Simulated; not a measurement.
# Na4S8As4, PBE: a self-consistent calculation at fixed positions

Program: an electronic-structure code (development build), plane waves with its own PAW datasets. The cell is a crystal's, with a point defect. It was generated, and needn't be a real material.

## Input

Lengths are in Å, energies in eV and positions fractional. Keys for the starting density, mixing and convergence are left out.

```yaml
crystal:
  lattice:
    - [4.161806, -0.000667, 4.15369]
    - [-0.001553, 11.338199, -0.000265]
    - [-3.736294, 0.000415, 4.151305]
  atoms:
    - { symbol: Na, position: [0.592225, 0.121894, 0.226775] }
    - { symbol: S, position: [0.409931, 0.624743, 0.270419] }
    - { symbol: S, position: [0.412297, 0.87843, 0.771292] }
    - { symbol: S, position: [0.588878, 0.378146, 0.730269] }
    - { symbol: S, position: [0.51629, 0.122743, 0.730557] }
    - { symbol: Na, position: [0.493671, 0.629445, 0.774333] }
    - { symbol: Na, position: [0.490281, 0.874923, 0.263713] }
    - { symbol: Na, position: [0.504267, 0.373658, 0.229318] }
    - { symbol: S, position: [0.024727, 0.16045, 0.626028] }
    - { symbol: S, position: [0.978909, 0.662277, 0.857932] }
    - { symbol: S, position: [0.98155, 0.842956, 0.364401] }
    - { symbol: S, position: [0.01491, 0.339589, 0.123856] }
    - { symbol: As, position: [0.965967, 0.143685, 0.229671] }
    - { symbol: As, position: [0.03454, 0.643657, 0.276396] }
    - { symbol: As, position: [0.031844, 0.857522, 0.781335] }
    - { symbol: As, position: [0.961648, 0.356964, 0.723037] }
kpoints:
  mp_grid: { grid: [3, 2, 3], shift: [0.5, 0.0, 0.0] }
magnetization:
  spin_polarized: false
scf:
  occupations: { method: gaussian, width: 0.0776 }
  lower_state_search: "off"
hamiltonian:
  pseudopotentials: { kind: paw }
  xc: pbe
basis:
  ecutwfc: 420
```

## Result

- Free energy: -32590.8337 eV per cell, -2036.9271 eV per atom (its zero depends on the PAW datasets)
- Energy extrapolated to zero smearing: -32590.8194 eV per cell
- Valence electrons: 144
- k-points at the start of the run: 10
- Spin: not polarised

Electrons near each atom are the smooth valence density's integral over a sphere (radii in Å: Na 1.40, S 1.32, As 1.40). The spheres may overlap, only waves up to 11 Å⁻¹ are summed, and the values aren't ionic charges.

| Atom | Electrons |
|---|---|
| Na 1 | 8.58 |
| S 2 | 5.36 |
| S 3 | 5.29 |
| S 4 | 5.32 |
| S 5 | 5.01 |
| Na 6 | 8.27 |
| Na 7 | 8.25 |
| Na 8 | 8.24 |
| S 9 | 5.26 |
| S 10 | 5.35 |
| S 11 | 5.32 |
| S 12 | 5.36 |
| As 13 | 14.15 |
| As 14 | 14.03 |
| As 15 | 14.06 |
| As 16 | 14.14 |

Long-wave Fourier components of the smooth valence density, as the integral over the cell of the density times exp(-iG·r), in electrons:

| h k l | d, Å | Re | Im |
|---|---|---|---|
| 0 1 0 | 11.338 | 0.60 | 0.20 |
| 1 0 0 | 5.872 | 22.4 | 2.18 |
| 0 2 0 | 5.669 | -19.6 | 0.02 |
| 0 0 1 | 5.578 | 1.37 | -6.32 |
| 1 -1 0 | 5.215 | -15.5 | 1.87 |
| 1 1 0 | 5.214 | 16.3 | 0.39 |
| 0 1 1 | 5.005 | -6.37 | -4.67 |
| 0 1 -1 | 5.005 | 3.22 | 5.09 |
| 1 0 1 | 4.152 | -0.51 | 6.22 |
| 1 -2 0 | 4.079 | -18.4 | 0.54 |
| 1 2 0 | 4.078 | -15.1 | -0.41 |
| 0 2 1 | 3.976 | -27.7 | 0.19 |
| 0 2 -1 | 3.976 | 27.4 | 0.23 |
| 1 0 -1 | 3.944 | -2.80 | -5.94 |

This state isn't known to be the ground state.
